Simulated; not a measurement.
# Ca10Rh2Sb4, a composed functional: a self-consistent calculation at fixed positions

Program: an electronic-structure code (development build), plane waves with its own PAW datasets. The cell is a known structure type with other elements put in, then strained and with its atoms displaced. It was generated, and needn't be a real material.

## Input

Lengths are in Å, energies in eV and positions fractional. Keys for the starting density, mixing and convergence are left out.

```yaml
crystal:
  lattice:
    - [-0.004772, 0.091794, 5.923326]
    - [5.84908, -5.823367, 2.866387]
    - [5.8559, 5.825416, -2.875804]
  atoms:
    - { symbol: Ca, position: [0.208795, 0.846098, 0.284597] }
    - { symbol: Ca, position: [0.02175, 0.752397, 0.853367] }
    - { symbol: Ca, position: [0.840476, 0.122978, 0.739259] }
    - { symbol: Ca, position: [0.960317, 0.270404, 0.174601] }
    - { symbol: Ca, position: [0.313395, 0.293573, 0.877796] }
    - { symbol: Ca, position: [0.434331, 0.842077, 0.710546] }
    - { symbol: Ca, position: [0.690507, 0.742164, 0.147544] }
    - { symbol: Ca, position: [0.53268, 0.137585, 0.274306] }
    - { symbol: Ca, position: [0.732607, 0.504691, 0.492401] }
    - { symbol: Ca, position: [0.265435, 0.481596, 0.492292] }
    - { symbol: Rh, position: [0.236317, 0.011834, 0.998376] }
    - { symbol: Rh, position: [0.749106, 0.005815, 0.017423] }
    - { symbol: Sb, position: [0.649455, 0.523327, 0.832246] }
    - { symbol: Sb, position: [0.188836, 0.163512, 0.48607] }
    - { symbol: Sb, position: [0.283518, 0.496129, 0.176981] }
    - { symbol: Sb, position: [0.822675, 0.822528, 0.502268] }
kpoints:
  mp_grid: { grid: [4, 2, 2], shift: [0.0, 0.5, 0.0] }
magnetization:
  spin_polarized: false
scf:
  occupations: { method: methfessel_paxton, width: 0.0172 }
  lower_state_search: "off"
hamiltonian:
  pseudopotentials: { kind: paw }
  xc: { exchange: rpbe, correlation: lyp }
basis:
  ecutwfc: 420
```

## Result

- Free energy: -57002.8774 eV per cell, -3562.6798 eV per atom (its zero depends on the PAW datasets)
- Energy extrapolated to zero smearing: -57002.8772 eV per cell
- Valence electrons: 194
- k-points at the start of the run: 8
- Spin: not polarised

Electrons near each atom are the smooth valence density's integral over a sphere (radii in Å: Ca 1.40, Rh 1.40, Sb 1.40). The spheres may overlap, only waves up to 11 Å⁻¹ are summed, and the values aren't ionic charges.

| Atom | Electrons |
|---|---|
| Ca 1 | 8.56 |
| Ca 2 | 8.59 |
| Ca 3 | 8.57 |
| Ca 4 | 8.64 |
| Ca 5 | 8.50 |
| Ca 6 | 8.57 |
| Ca 7 | 8.58 |
| Ca 8 | 8.62 |
| Ca 9 | 8.61 |
| Ca 10 | 8.69 |
| Rh 11 | 16.30 |
| Rh 12 | 16.27 |
| Sb 13 | 13.30 |
| Sb 14 | 13.37 |
| Sb 15 | 13.38 |
| Sb 16 | 13.36 |

Long-wave Fourier components of the smooth valence density, as its integral over the cell times exp(-iG·r), in electrons:

| h k l | d, Å | Re | Im |
|---|---|---|---|
| 0 0 1 | 8.289 | 14.6 | -5.65 |
| 0 1 0 | 8.286 | 18.2 | 1.95 |
| 0 1 -1 | 5.868 | 22.1 | -1.53 |
| 0 1 1 | 5.853 | 11.2 | -2.62 |
| 1 0 0 | 5.354 | 0.58 | -4.13 |
| 1 0 -1 | 5.287 | 9.50 | 2.92 |
| 1 1 0 | 5.280 | -7.12 | 1.03 |
| 1 1 -1 | 5.222 | -1.87 | -3.98 |
| 0 0 2 | 4.145 | 16.2 | 3.25 |
| 0 2 0 | 4.143 | 17.2 | -1.59 |
| 1 -1 0 | 3.983 | 29.2 | 3.20 |
| 1 0 1 | 3.980 | -18.4 | -0.79 |
| 1 -1 -1 | 3.953 | -18.9 | -4.80 |
| 1 1 1 | 3.948 | 20.0 | 10.4 |

This state isn't known to be the ground state.
